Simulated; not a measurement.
# Pd2Sb2, PBE: a self-consistent calculation at fixed positions

Program: an electronic-structure code (development build), plane waves with its own PAW datasets. The cell is strained, with displaced atoms. It was generated, and needn't be a real material.

## Input

Lengths are in Å, energies in eV and positions fractional. Keys for the starting density, mixing and convergence are left out.

```yaml
crystal:
  lattice:
    - [2.092935, 3.630353, -0.000104]
    - [-2.097445, 3.632957, -0.005429]
    - [0.007304, -0.004381, 5.695859]
  atoms:
    - { symbol: Pd, position: [0.001876, 0.027154, 0.99168] }
    - { symbol: Pd, position: [0.990167, 0.006413, 0.48256] }
    - { symbol: Sb, position: [0.333305, 0.328231, 0.262159] }
    - { symbol: Sb, position: [0.643587, 0.6835, 0.766191] }
kpoints:
  mp_grid: { grid: [5, 5, 3], shift: [0.5, 0.0, 0.0] }
magnetization:
  spin_polarized: false
scf:
  occupations: { method: fermi_dirac }
  lower_state_search: "off"
hamiltonian:
  pseudopotentials: { kind: paw }
  xc: pbe
basis:
  ecutwfc: 420
```

## Result

- Free energy: -26916.3289 eV per cell, -6729.0822 eV per atom (its zero depends on the PAW datasets)
- Energy extrapolated to zero smearing: -26916.3036 eV per cell
- Valence electrons: 66
- k-points at the start of the run: 38
- Spin: not polarised

Electrons near each atom are the smooth valence density's integral over a sphere (radii in Å: Pd 1.40, Sb 1.40). The spheres may overlap, only waves up to 11 Å⁻¹ are summed, and the values aren't ionic charges.

| Atom | Electrons |
|---|---|
| Pd 1 | 17.37 |
| Pd 2 | 17.35 |
| Sb 3 | 13.06 |
| Sb 4 | 13.04 |

Long-wave Fourier components of the smooth valence density, as its integral over the cell times exp(-iG·r), in electrons:

| h k l | d, Å | Re | Im |
|---|---|---|---|
| 0 0 1 | 5.696 | 0.39 | -0.93 |
| 1 1 0 | 3.632 | 16.2 | -2.49 |
| 0 1 0 | 3.632 | 17.4 | -2.46 |
| 1 0 0 | 3.628 | 15.1 | -0.17 |
| 0 1 -1 | 3.066 | 15.8 | -0.02 |
| 1 1 -1 | 3.064 | -15.8 | -3.67 |
| 1 0 1 | 3.062 | -14.8 | -1.30 |
| 1 1 1 | 3.060 | 15.4 | -3.93 |
| 0 1 1 | 3.058 | -16.1 | -0.19 |
| 1 0 -1 | 3.058 | 14.5 | 2.16 |
| 0 0 2 | 2.848 | 5.38 | 6.63 |
| 0 1 -2 | 2.244 | 22.8 | -3.72 |
| 1 1 -2 | 2.243 | 23.0 | -2.85 |
| 1 0 2 | 2.242 | 24.1 | 2.45 |

This state isn't known to be the ground state.
